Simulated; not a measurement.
# F4S4Er4, PBE: a self-consistent calculation at fixed positions

Program: an electronic-structure code (development build), plane waves with its own PAW datasets. The cell is strained, with displaced atoms. It was generated, and needn't be a real material.

## Input

Lengths are in Å, energies in eV and positions fractional. Keys for the starting density, mixing and convergence are left out.

```yaml
crystal:
  lattice:
    - [7.237821, 0.029657, 0.012813]
    - [0.014829, 3.755229, -0.018073]
    - [0.011652, -0.03287, 6.684995]
  atoms:
    - { symbol: F, position: [0.371561, 0.242821, 0.002562] }
    - { symbol: F, position: [0.848372, 0.246083, 0.02061] }
    - { symbol: F, position: [0.125452, 0.739166, 0.994373] }
    - { symbol: F, position: [0.623258, 0.759351, 0.014825] }
    - { symbol: S, position: [0.11232, 0.246878, 0.637509] }
    - { symbol: S, position: [0.627802, 0.263383, 0.654121] }
    - { symbol: S, position: [0.384783, 0.702827, 0.36734] }
    - { symbol: S, position: [0.872715, 0.768965, 0.353521] }
    - { symbol: Er, position: [0.119707, 0.223451, 0.231268] }
    - { symbol: Er, position: [0.632411, 0.214514, 0.217317] }
    - { symbol: Er, position: [0.36391, 0.768808, 0.774987] }
    - { symbol: Er, position: [0.877578, 0.729801, 0.767263] }
kpoints:
  mp_grid: { grid: [3, 5, 3], shift: [0.5, 0.0, 0.0] }
magnetization:
  spin_polarized: false
scf:
  occupations: { method: fermi_dirac }
  lower_state_search: "off"
hamiltonian:
  pseudopotentials: { kind: paw }
  xc: pbe
basis:
  ecutwfc: 420
```

## Result

- Free energy: -55205.4852 eV per cell, -4600.4571 eV per atom (its zero depends on the PAW datasets)
- Energy extrapolated to zero smearing: -55204.3704 eV per cell
- Valence electrons: 140
- k-points at the start of the run: 23
- Spin: not polarised

Electrons near each atom are the smooth valence density's integral over a sphere (radii in Å: F 0.96, S 1.32, Er 1.40). The spheres may overlap, only waves up to 11 Å⁻¹ are summed, and the values aren't ionic charges.

| Atom | Electrons |
|---|---|
| F 1 | 6.75 |
| F 2 | 6.79 |
| F 3 | 6.76 |
| F 4 | 6.76 |
| S 5 | 5.48 |
| S 6 | 5.40 |
| S 7 | 5.39 |
| S 8 | 5.48 |
| Er 9 | 20.01 |
| Er 10 | 20.20 |
| Er 11 | 20.01 |
| Er 12 | 20.04 |

Long-wave Fourier components of the smooth valence density, as its integral over the cell times exp(-iG·r), in electrons:

| h k l | d, Å | Re | Im |
|---|---|---|---|
| 1 0 0 | 7.238 | 1.62 | 1.17 |
| 0 0 1 | 6.685 | 25.3 | -0.93 |
| 1 0 1 | 4.919 | 0.60 | 1.32 |
| 1 0 -1 | 4.902 | -5.21 | 0.87 |
| 0 1 0 | 3.755 | 5.73 | 0.21 |
| 2 0 0 | 3.619 | -3.50 | -0.37 |
| 1 1 0 | 3.344 | -0.26 | -0.62 |
| 0 0 2 | 3.342 | -39.3 | -3.88 |
| 1 -1 0 | 3.322 | -4.65 | -1.11 |
| 0 1 -1 | 3.288 | 52.7 | 4.98 |
| 0 1 1 | 3.260 | -48.7 | -6.74 |
| 2 0 1 | 3.187 | -52.5 | -2.31 |
| 2 0 -1 | 3.178 | 46.7 | -0.49 |
| 1 0 2 | 3.039 | 2.02 | 0.38 |

This state isn't known to be the ground state.
